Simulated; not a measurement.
# InGaTe3, a composed functional: a self-consistent calculation at fixed positions

Program: an electronic-structure code (development build), plane waves with its own PAW datasets. The cell is a known structure type with other elements put in, at an estimated volume. It was generated, and needn't be a real material.

## Input

Lengths are in Å, energies in eV and positions fractional. Keys for the starting density, mixing and convergence are left out.

```yaml
crystal:
  lattice:
    - [3.522276, 6.100759, 0.0]
    - [-3.522276, 6.100759, 0.0]
    - [0.0, 0.0, 7.10358]
  atoms:
    - { symbol: In, position: [0.3333, 0.3334, 0.4999] }
    - { symbol: Ga, position: [0.0, 0.0, 0.3382] }
    - { symbol: Te, position: [0.0, 0.6601, 0.23403] }
    - { symbol: Te, position: [0.3399, 0.0, 0.23403] }
    - { symbol: Te, position: [0.6601, 0.3399, 0.23403] }
kpoints:
  mp_grid: { grid: [2, 2, 2], shift: [0, 0, 0] }
magnetization:
  spin_polarized: false
scf:
  occupations: { method: fermi_dirac }
hamiltonian:
  pseudopotentials: { kind: paw }
  xc:
    exchange: pbe
    correlation: pbe
    exx: { coeff: 0.436, omega: 0.208 }
basis:
  ecutwfc: 420
```

## Result

The hybrid ran on the mesh above. Its free energy and density were then corrected to a 3×3×3 mesh, by adding the change that a PBE run showed between the two meshes.

- Free energy: -30350.1628 eV per cell, -6070.0326 eV per atom (its zero depends on the PAW datasets)
- Valence electrons: 74
- k-points at the start of the run: 8
- Spin: not polarised

Electrons near each atom are the smooth valence density's integral over a sphere (radii in Å: In 1.40, Ga 1.40, Te 1.40). The spheres may overlap, only waves up to 11 Å⁻¹ are summed, and the values aren't ionic charges.

| Atom | Electrons |
|---|---|
| In 1 | 11.26 |
| Ga 2 | 12.05 |
| Te 3 | 14.05 |
| Te 4 | 14.05 |
| Te 5 | 14.05 |

Long-wave Fourier components of the smooth valence density, as its integral over the cell times exp(-iG·r), in electrons:

| h k l | d, Å | Re | Im |
|---|---|---|---|
| 0 0 1 | 7.104 | -13.4 | -53.0 |
| 0 1 0 | 6.101 | 5.01 | -9.49 |
| 1 0 0 | 6.101 | 5.02 | -9.49 |
| 1 1 0 | 6.101 | 5.02 | 9.49 |
| 0 1 1 | 4.628 | -0.74 | 0.21 |
| 0 1 -1 | 4.628 | -0.69 | 16.9 |
| 1 0 1 | 4.628 | -0.74 | 0.21 |
| 1 0 -1 | 4.628 | -0.69 | 16.9 |
| 1 1 1 | 4.628 | -0.69 | -16.9 |
| 1 1 -1 | 4.628 | -0.74 | -0.21 |
| 0 0 2 | 3.552 | -27.3 | 2.70 |
| 1 -1 0 | 3.522 | 2.31 | -27.6 |
| 1 2 0 | 3.522 | 2.31 | -27.6 |
| 2 1 0 | 3.522 | 2.31 | 27.6 |

This state isn't known to be the ground state.
